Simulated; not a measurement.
# Tb2Cd6, PBE: a self-consistent calculation at fixed positions

Program: an electronic-structure code (development build), plane waves with its own PAW datasets. The cell matches entry 1524115 of the Crystallography Open Database, at 1.048 times its volume per atom.

## Input

Lengths are in Å, energies in eV and positions fractional. Keys for the starting density, mixing and convergence are left out.

```yaml
crystal:
  lattice:
    - [6.687713, 0.0, 0.0]
    - [-3.343857, 5.791732, 0.0]
    - [0.0, 0.0, 5.001821]
  atoms:
    - { symbol: Tb, position: [0.3333, 0.6667, 0.25] }
    - { symbol: Tb, position: [0.6666, 0.3333, 0.75] }
    - { symbol: Cd, position: [0.833, 0.666, 0.25] }
    - { symbol: Cd, position: [0.167, 0.833, 0.75] }
    - { symbol: Cd, position: [0.334, 0.167, 0.25] }
    - { symbol: Cd, position: [0.167, 0.334, 0.75] }
    - { symbol: Cd, position: [0.833, 0.167, 0.25] }
    - { symbol: Cd, position: [0.666, 0.833, 0.75] }
kpoints:
  mp_grid: { grid: [3, 3, 4], shift: [0.0, 0.0, 0.0] }
magnetization:
  spin_polarized: false
scf:
  occupations: { method: fermi_dirac }
  lower_state_search: "off"
hamiltonian:
  pseudopotentials: { kind: paw }
  xc: pbe
basis:
  ecutwfc: 420
```

## Result

- Free energy: -69406.4915 eV per cell, -8675.8114 eV per atom (its zero depends on the PAW datasets)
- Energy extrapolated to zero smearing: -69405.5891 eV per cell
- Valence electrons: 158
- k-points at the start of the run: 12
- Spin: not polarised

Electrons near each atom are the smooth valence density's integral over a sphere (radii in Å: Tb 1.40, Cd 1.40). The spheres may overlap, only waves up to 11 Å⁻¹ are summed, and the values aren't ionic charges.

| Atom | Electrons |
|---|---|
| Tb 1 | 16.86 |
| Tb 2 | 16.86 |
| Cd 3 | 18.76 |
| Cd 4 | 18.76 |
| Cd 5 | 18.76 |
| Cd 6 | 18.76 |
| Cd 7 | 18.76 |
| Cd 8 | 18.76 |

Long-wave Fourier components of the smooth valence density, as its integral over the cell times exp(-iG·r), in electrons:

| h k l | d, Å | Re | Im |
|---|---|---|---|
| 0 1 0 | 5.792 | 1.26 | 0.00 |
| 1 0 0 | 5.792 | 1.25 | -0.01 |
| 1 -1 0 | 5.792 | 1.25 | -0.01 |
| 0 1 1 | 3.785 | -3.31 | 0.00 |
| 0 1 -1 | 3.785 | 3.31 | 0.00 |
| 1 0 1 | 3.785 | 3.32 | -0.01 |
| 1 0 -1 | 3.785 | -3.32 | 0.01 |
| 1 -1 1 | 3.785 | -3.32 | 0.01 |
| 1 -1 -1 | 3.785 | 3.32 | -0.01 |
| 1 1 0 | 3.344 | -3.76 | 0.01 |
| 1 -2 0 | 3.344 | -3.76 | 0.01 |
| 2 -1 0 | 3.344 | -3.76 | 0.02 |
| 0 2 0 | 2.896 | -50.6 | 0.00 |
| 2 0 0 | 2.896 | -50.6 | -0.01 |

This state isn't known to be the ground state.
